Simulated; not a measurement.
# N2SbTh2, PBE: a self-consistent calculation at fixed positions

Program: an electronic-structure code (development build), plane waves with its own PAW datasets. The cell matches entry 2106251 of the Crystallography Open Database, at 0.973 times its volume per atom.

## Input

Lengths are in Å, energies in eV and positions fractional. Keys for the starting density, mixing and convergence are left out.

```yaml
crystal:
  lattice:
    - [0.0, 4.012094, 0.0]
    - [4.012094, 0.0, 0.0]
    - [2.006047, 2.006047, -6.723156]
  atoms:
    - { symbol: "N", position: [0.25, 0.75, 0.5] }
    - { symbol: "N", position: [0.75, 0.25, 0.5] }
    - { symbol: Sb, position: [0.0, 0.0, 0.0] }
    - { symbol: Th, position: [0.344, 0.344, 0.312] }
    - { symbol: Th, position: [0.656, 0.656, 0.688] }
kpoints:
  mp_grid: { grid: [5, 5, 3], shift: [0.5, 0.5, 0.0] }
magnetization:
  spin_polarized: false
scf:
  occupations: { method: fermi_dirac }
  lower_state_search: "off"
hamiltonian:
  pseudopotentials: { kind: paw }
  xc: pbe
basis:
  ecutwfc: 420
```

## Result

- Free energy: -33727.0474 eV per cell, -6745.4095 eV per atom (its zero depends on the PAW datasets)
- Energy extrapolated to zero smearing: -33726.9879 eV per cell
- Valence electrons: 49
- k-points at the start of the run: 24
- Spin: not polarised

Electrons near each atom are the smooth valence density's integral over a sphere (radii in Å: N 1.02, Sb 1.40, Th 1.40). The spheres may overlap, only waves up to 11 Å⁻¹ are summed, and the values aren't ionic charges.

| Atom | Electrons |
|---|---|
| N 1 | 4.94 |
| N 2 | 4.94 |
| Sb 3 | 13.14 |
| Th 4 | 8.67 |
| Th 5 | 8.67 |

Long-wave Fourier components of the smooth valence density, as its integral over the cell times exp(-iG·r), in electrons:

| h k l | d, Å | Re | Im |
|---|---|---|---|
| 0 0 1 | 6.723 | -3.35 | 0.00 |
| 0 1 0 | 3.845 | 4.27 | 0.00 |
| 0 1 1 | 3.845 | 4.27 | 0.00 |
| 1 0 0 | 3.845 | 4.27 | 0.00 |
| 1 0 1 | 3.845 | 4.27 | 0.00 |
| 0 0 2 | 3.362 | 10.6 | 0.00 |
| 0 1 2 | 2.989 | 16.4 | 0.00 |
| 0 1 -1 | 2.989 | 16.4 | 0.00 |
| 1 0 2 | 2.989 | 16.4 | 0.00 |
| 1 0 -1 | 2.989 | 16.4 | 0.00 |
| 1 1 1 | 2.837 | 8.62 | 0.00 |
| 1 -1 0 | 2.837 | 8.62 | 0.00 |
| 1 1 0 | 2.614 | 11.8 | 0.00 |
| 1 1 2 | 2.614 | 11.8 | 0.00 |

This state isn't known to be the ground state.
